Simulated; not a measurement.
# RbH, a composed functional: a self-consistent calculation at fixed positions

Program: an electronic-structure code (development build), plane waves with its own PAW datasets. The cell is a known structure type with other elements put in, at an estimated volume. It was generated, and needn't be a real material.

## Input

Lengths are in Å, energies in eV and positions fractional. Keys for the starting density, mixing and convergence are left out.

```yaml
crystal:
  lattice:
    - [0.0, 3.026179, 3.026179]
    - [3.026179, 0.0, 3.026179]
    - [3.026179, 3.026179, 0.0]
  atoms:
    - { symbol: Rb, position: [0.0, 0.0, 0.0] }
    - { symbol: H, position: [0.5, 0.5, 0.5] }
kpoints:
  mp_grid: { grid: [5, 5, 5], shift: [0.0, 0.0, 0.0] }
magnetization:
  spin_polarized: false
scf:
  occupations: { method: fermi_dirac }
  lower_state_search: "off"
hamiltonian:
  pseudopotentials: { kind: paw }
  xc: { exchange: r2scan, correlation: pbesol }
basis:
  ecutwfc: 500
```

## Result

- Free energy: -3301.3955 eV per cell, -1650.6978 eV per atom (its zero depends on the PAW datasets)
- Energy extrapolated to zero smearing: -3301.3955 eV per cell
- Valence electrons: 10
- k-points at the start of the run: 10
- Spin: not polarised

Electrons near each atom are the smooth valence density's integral over a sphere (radii in Å: Rb 1.40, H 0.66). The spheres may overlap, only waves up to 11 Å⁻¹ are summed, and the values aren't ionic charges.

| Atom | Electrons |
|---|---|
| Rb 1 | 7.47 |
| H 2 | 0.60 |

Long-wave Fourier components of the smooth valence density, as its integral over the cell times exp(-iG·r), in electrons:

| h k l | d, Å | Re | Im |
|---|---|---|---|
| 0 0 1 | 3.494 | 3.99 | 0.00 |
| 0 1 0 | 3.494 | 3.99 | 0.00 |
| 1 0 0 | 3.494 | 3.99 | 0.00 |
| 1 1 1 | 3.494 | 3.99 | 0.00 |
| 0 1 1 | 3.026 | 5.14 | 0.00 |
| 1 0 1 | 3.026 | 5.14 | 0.00 |
| 1 1 0 | 3.026 | 5.14 | 0.00 |
| 0 1 -1 | 2.140 | 2.73 | 0.00 |
| 1 0 -1 | 2.140 | 2.73 | 0.00 |
| 1 1 2 | 2.140 | 2.73 | 0.00 |
| 1 2 1 | 2.140 | 2.73 | 0.00 |
| 1 -1 0 | 2.140 | 2.73 | 0.00 |
| 2 1 1 | 2.140 | 2.73 | 0.00 |
| 1 1 -1 | 1.825 | 0.99 | 0.00 |

This state isn't known to be the ground state.
